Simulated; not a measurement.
# Sm4Pd2Tm2, PBE: a self-consistent calculation at fixed positions

Program: an electronic-structure code (development build), plane waves with its own PAW datasets. The cell is a known structure type with other elements put in, then strained and with its atoms displaced. It was generated, and needn't be a real material.

## Input

Lengths are in Å, energies in eV and positions fractional. Keys for the starting density, mixing and convergence are left out.

```yaml
crystal:
  lattice:
    - [4.38881, -0.035865, -0.014229]
    - [2.238311, -5.191814, 0.018158]
    - [0.025788, 0.037414, -8.360416]
  atoms:
    - { symbol: Sm, position: [0.157912, 0.710522, 0.445119] }
    - { symbol: Sm, position: [0.860823, 0.277811, 0.932969] }
    - { symbol: Sm, position: [0.858407, 0.294448, 0.552584] }
    - { symbol: Sm, position: [0.146559, 0.712097, 0.046162] }
    - { symbol: Pd, position: [0.273543, 0.438972, 0.747802] }
    - { symbol: Pd, position: [0.710308, 0.567512, 0.248678] }
    - { symbol: Tm, position: [0.417121, 0.144022, 0.252421] }
    - { symbol: Tm, position: [0.557359, 0.871728, 0.754942] }
kpoints:
  mp_grid: { grid: [5, 4, 2], shift: [0.0, 0.0, 0.5] }
magnetization:
  spin_polarized: false
scf:
  occupations: { method: fermi_dirac }
  lower_state_search: "off"
hamiltonian:
  pseudopotentials: { kind: paw }
  xc: pbe
basis:
  ecutwfc: 420
```

## Result

- Free energy: -72731.1041 eV per cell, -9091.3880 eV per atom (its zero depends on the PAW datasets)
- Energy extrapolated to zero smearing: -72729.4716 eV per cell
- Valence electrons: 146
- k-points at the start of the run: 20
- Spin: not polarised

Electrons near each atom are the smooth valence density's integral over a sphere (radii in Å: Sm 1.40, Pd 1.40, Tm 1.40). The spheres may overlap, only waves up to 11 Å⁻¹ are summed, and the values aren't ionic charges.

| Atom | Electrons |
|---|---|
| Sm 1 | 13.94 |
| Sm 2 | 13.94 |
| Sm 3 | 13.95 |
| Sm 4 | 13.94 |
| Pd 5 | 17.54 |
| Pd 6 | 17.49 |
| Tm 7 | 20.93 |
| Tm 8 | 20.96 |

Long-wave Fourier components of the smooth valence density, as its integral over the cell times exp(-iG·r), in electrons:

| h k l | d, Å | Re | Im |
|---|---|---|---|
| 0 0 1 | 8.360 | 0.01 | 1.59 |
| 0 1 0 | 5.173 | -14.2 | -0.77 |
| 0 1 -1 | 4.418 | 3.06 | 0.06 |
| 0 1 1 | 4.381 | 0.04 | 2.17 |
| 0 0 2 | 4.180 | -30.8 | 3.58 |
| 1 1 0 | 4.064 | -11.2 | -2.03 |
| 1 0 0 | 4.016 | -11.7 | -3.89 |
| 1 1 1 | 3.659 | -1.37 | 0.76 |
| 1 1 -1 | 3.652 | 1.20 | 0.64 |
| 1 0 1 | 3.634 | 0.54 | 1.78 |
| 1 0 -1 | 3.607 | 0.04 | -0.75 |
| 0 1 -2 | 3.266 | -5.70 | 0.37 |
| 0 1 2 | 3.236 | -5.34 | 3.62 |
| 1 1 2 | 2.917 | 49.7 | 2.12 |

This state isn't known to be the ground state.
